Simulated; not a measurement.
# SbS4K3, r2SCAN0: a self-consistent calculation at fixed positions

Program: an electronic-structure code (development build), plane waves with its own PAW datasets. The cell is a known structure type with other elements put in, then strained and with its atoms displaced. It was generated, and needn't be a real material.

## Input

Lengths are in Å, energies in eV and positions fractional. Keys for the starting density, mixing and convergence are left out.

```yaml
crystal:
  lattice:
    - [0.069971, 6.20874, 0.005528]
    - [6.292263, 0.069971, 0.023634]
    - [3.157483, 3.133827, -6.259723]
  atoms:
    - { symbol: Sb, position: [0.991504, 0.987894, 0.024735] }
    - { symbol: S, position: [0.368213, 0.375942, 0.758692] }
    - { symbol: S, position: [0.619998, 0.117138, 0.26511] }
    - { symbol: S, position: [0.860043, 0.873686, 0.751937] }
    - { symbol: S, position: [0.118924, 0.620472, 0.245318] }
    - { symbol: K, position: [0.732802, 0.246044, 0.499329] }
    - { symbol: K, position: [0.240444, 0.759124, 0.498279] }
    - { symbol: K, position: [0.499828, 0.505948, 0.99318] }
kpoints:
  mp_grid: { grid: [2, 2, 2], shift: [0, 0, 0] }
magnetization:
  spin_polarized: false
scf:
  occupations: { method: cold, width: 0.0475 }
hamiltonian:
  pseudopotentials: { kind: paw }
  xc: r2scan0
basis:
  ecutwfc: 500
```

## Result

The hybrid ran on the mesh above. Its free energy and density were then corrected to a 3×3×3 mesh, by adding the change that an r2SCAN run showed between the two meshes.

- Free energy: -14750.4499 eV per cell, -1843.8062 eV per atom (its zero depends on the PAW datasets)
- Valence electrons: 66
- k-points at the start of the run: 8
- Spin: not polarised

Electrons near each atom are the smooth valence density's integral over a sphere (radii in Å: Sb 1.40, S 1.32, K 1.40). The spheres may overlap, only waves up to 11 Å⁻¹ are summed, and the values aren't ionic charges.

| Atom | Electrons |
|---|---|
| Sb 1 | 12.68 |
| S 2 | 5.21 |
| S 3 | 5.26 |
| S 4 | 5.21 |
| S 5 | 5.26 |
| K 6 | 8.06 |
| K 7 | 8.02 |
| K 8 | 8.04 |

Long-wave Fourier components of the smooth valence density, as the integral over the cell of the density times exp(-iG·r), in electrons:

| h k l | d, Å | Re | Im |
|---|---|---|---|
| 0 0 1 | 6.274 | 5.11 | -1.66 |
| 0 1 0 | 5.641 | 5.57 | 1.31 |
| 0 1 1 | 5.607 | 3.81 | -0.84 |
| 1 0 0 | 5.568 | 4.43 | 0.83 |
| 1 0 1 | 5.560 | 5.33 | -2.29 |
| 1 1 1 | 4.469 | 4.30 | -1.21 |
| 1 -1 0 | 4.370 | 4.25 | -0.72 |
| 1 1 0 | 3.651 | 26.6 | 16.1 |
| 1 1 2 | 3.629 | 27.5 | -14.6 |
| 1 -1 1 | 3.593 | 27.2 | 13.9 |
| 1 -1 -1 | 3.579 | 28.1 | -11.5 |
| 0 1 -1 | 3.495 | 2.52 | 2.96 |
| 1 0 -1 | 3.471 | 4.10 | 2.00 |
| 0 1 2 | 3.471 | 4.56 | -2.25 |

This state isn't known to be the ground state.
